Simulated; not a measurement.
# Li2PtGaCoO3Ca2, r2SCAN: a self-consistent calculation at fixed positions

Program: an electronic-structure code (development build), plane waves with its own PAW datasets. The cell is a stack of two films. It was generated, and needn't be a real material.

## Input

Lengths are in Å, energies in eV and positions fractional. Keys for the starting density, mixing and convergence are left out.

```yaml
crystal:
  lattice:
    - [3.803579, 0.002437, 0.002862]
    - [1.171572, 3.520736, 0.00889]
    - [0.010182, 0.030851, 13.576727]
  atoms:
    - { symbol: Li, position: [0.632914, 0.606588, 0.042114] }
    - { symbol: Li, position: [0.9307, 0.98226, 0.126318] }
    - { symbol: Pt, position: [0.293947, 0.266713, 0.193176] }
    - { symbol: Ga, position: [0.600479, 0.6304, 0.269889] }
    - { symbol: Co, position: [0.067649, 0.030081, 0.672018] }
    - { symbol: O, position: [0.589131, 0.498211, 0.678548] }
    - { symbol: O, position: [0.135813, 0.09636, 0.55056] }
    - { symbol: Ca, position: [0.616635, 0.554806, 0.520666] }
    - { symbol: Ca, position: [0.628508, 0.561036, 0.811571] }
    - { symbol: O, position: [0.17232, 0.107983, 0.781468] }
kpoints:
  mp_grid: { grid: [5, 5, 2], shift: [0.5, 0.5, 0.0] }
magnetization:
  spin_polarized: false
scf:
  occupations: { method: fermi_dirac }
  lower_state_search: "off"
hamiltonian:
  pseudopotentials: { kind: paw }
  xc: r2scan
total_charge: -1
basis:
  ecutwfc: 500
```

## Result

- Free energy: -27212.4959 eV per cell, -2721.2496 eV per atom (its zero depends on the PAW datasets)
- Energy extrapolated to zero smearing: -27212.4126 eV per cell
- Valence electrons: 93
- k-points at the start of the run: 26
- Spin: not polarised

Electrons near each atom are the smooth valence density's integral over a sphere (radii in Å: Li 1.40, Pt 1.40, Ga 1.40, Co 1.39, O 0.95, Ca 1.40). The spheres may overlap, only waves up to 11 Å⁻¹ are summed, and the values aren't ionic charges.

| Atom | Electrons |
|---|---|
| Li 1 | 2.58 |
| Li 2 | 3.35 |
| Pt 3 | 17.20 |
| Ga 4 | 12.24 |
| Co 5 | 18.34 |
| O 6 | 5.78 |
| O 7 | 5.81 |
| Ca 8 | 8.67 |
| Ca 9 | 9.18 |
| O 10 | 5.88 |

Long-wave Fourier components of the smooth valence density, as its integral over the cell times exp(-iG·r), in electrons:

| h k l | d, Å | Re | Im |
|---|---|---|---|
| 0 0 1 | 13.577 | -11.4 | 6.01 |
| 0 0 2 | 6.788 | -32.7 | -26.8 |
| 0 0 3 | 4.526 | -8.45 | 10.8 |
| 1 0 0 | 3.608 | -6.50 | -6.20 |
| 0 1 0 | 3.520 | -3.29 | -7.87 |
| 1 0 -1 | 3.487 | -2.44 | -16.9 |
| 1 0 1 | 3.487 | -5.04 | 14.4 |
| 0 1 1 | 3.411 | -3.32 | 10.8 |
| 0 1 -1 | 3.404 | -2.96 | -14.4 |
| 0 0 4 | 3.394 | 13.3 | 5.21 |
| 1 0 -2 | 3.186 | 15.8 | 17.3 |
| 1 0 2 | 3.186 | -8.26 | -3.00 |
| 0 1 2 | 3.131 | -11.7 | -6.77 |
| 0 1 -2 | 3.119 | 11.8 | 17.0 |

This state isn't known to be the ground state.
